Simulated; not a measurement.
# Ti2Ge2ErGd, LDA: a self-consistent calculation at fixed positions

Program: an electronic-structure code (development build), plane waves with its own PAW datasets. The cell is a crystal's, with a point defect. It was generated, and needn't be a real material.

## Input

Lengths are in Å, energies in eV and positions fractional. Keys for the starting density, mixing and convergence are left out.

```yaml
crystal:
  lattice:
    - [4.017866, -0.02818, 0.047578]
    - [-0.02818, 4.169588, -0.101542]
    - [0.08948, -0.19097, 7.925737]
  atoms:
    - { symbol: Ti, position: [0.754254, 0.24307, 0.993126] }
    - { symbol: Ti, position: [0.249113, 0.760527, 0.995797] }
    - { symbol: Ge, position: [0.220168, 0.246734, 0.249852] }
    - { symbol: Ge, position: [0.742455, 0.721115, 0.774705] }
    - { symbol: Er, position: [0.272166, 0.240786, 0.653554] }
    - { symbol: Gd, position: [0.775162, 0.741041, 0.353734] }
kpoints:
  mp_grid: { grid: [5, 4, 3], shift: [0.5, 0.5, 0.0] }
magnetization:
  spin_polarized: false
scf:
  occupations: { method: fermi_dirac }
  lower_state_search: "off"
hamiltonian:
  pseudopotentials: { kind: paw }
  xc: lda
basis:
  ecutwfc: 420
```

## Result

- Free energy: -34317.6515 eV per cell, -5719.6086 eV per atom (its zero depends on the PAW datasets)
- Energy extrapolated to zero smearing: -34316.8902 eV per cell
- Valence electrons: 92
- k-points at the start of the run: 30
- Spin: not polarised

Electrons near each atom are the smooth valence density's integral over a sphere (radii in Å: Ti 1.40, Ge 1.40, Er 1.40, Gd 1.40). The spheres may overlap, only waves up to 11 Å⁻¹ are summed, and the values aren't ionic charges.

| Atom | Electrons |
|---|---|
| Ti 1 | 10.84 |
| Ti 2 | 10.86 |
| Ge 3 | 13.07 |
| Ge 4 | 13.15 |
| Er 5 | 20.01 |
| Gd 6 | 15.86 |

Long-wave Fourier components of the smooth valence density, as its integral over the cell times exp(-iG·r), in electrons:

| h k l | d, Å | Re | Im |
|---|---|---|---|
| 0 0 1 | 7.917 | 2.59 | 4.37 |
| 0 1 0 | 4.166 | -0.60 | -4.29 |
| 1 0 0 | 4.017 | 1.55 | -3.92 |
| 0 0 2 | 3.959 | -13.7 | 1.22 |
| 0 1 -1 | 3.762 | -1.50 | 4.32 |
| 0 1 1 | 3.615 | 2.46 | 2.68 |
| 1 0 1 | 3.615 | 1.76 | -2.40 |
| 1 0 -1 | 3.550 | -1.11 | 9.34 |
| 0 1 -2 | 2.941 | 28.1 | 4.73 |
| 1 -1 0 | 2.910 | 28.8 | -4.66 |
| 1 1 0 | 2.873 | -28.8 | -2.26 |
| 1 0 2 | 2.852 | -26.5 | 5.77 |
| 0 1 2 | 2.803 | -23.0 | 1.07 |
| 1 0 -2 | 2.788 | 24.4 | -0.68 |

This state isn't known to be the ground state.
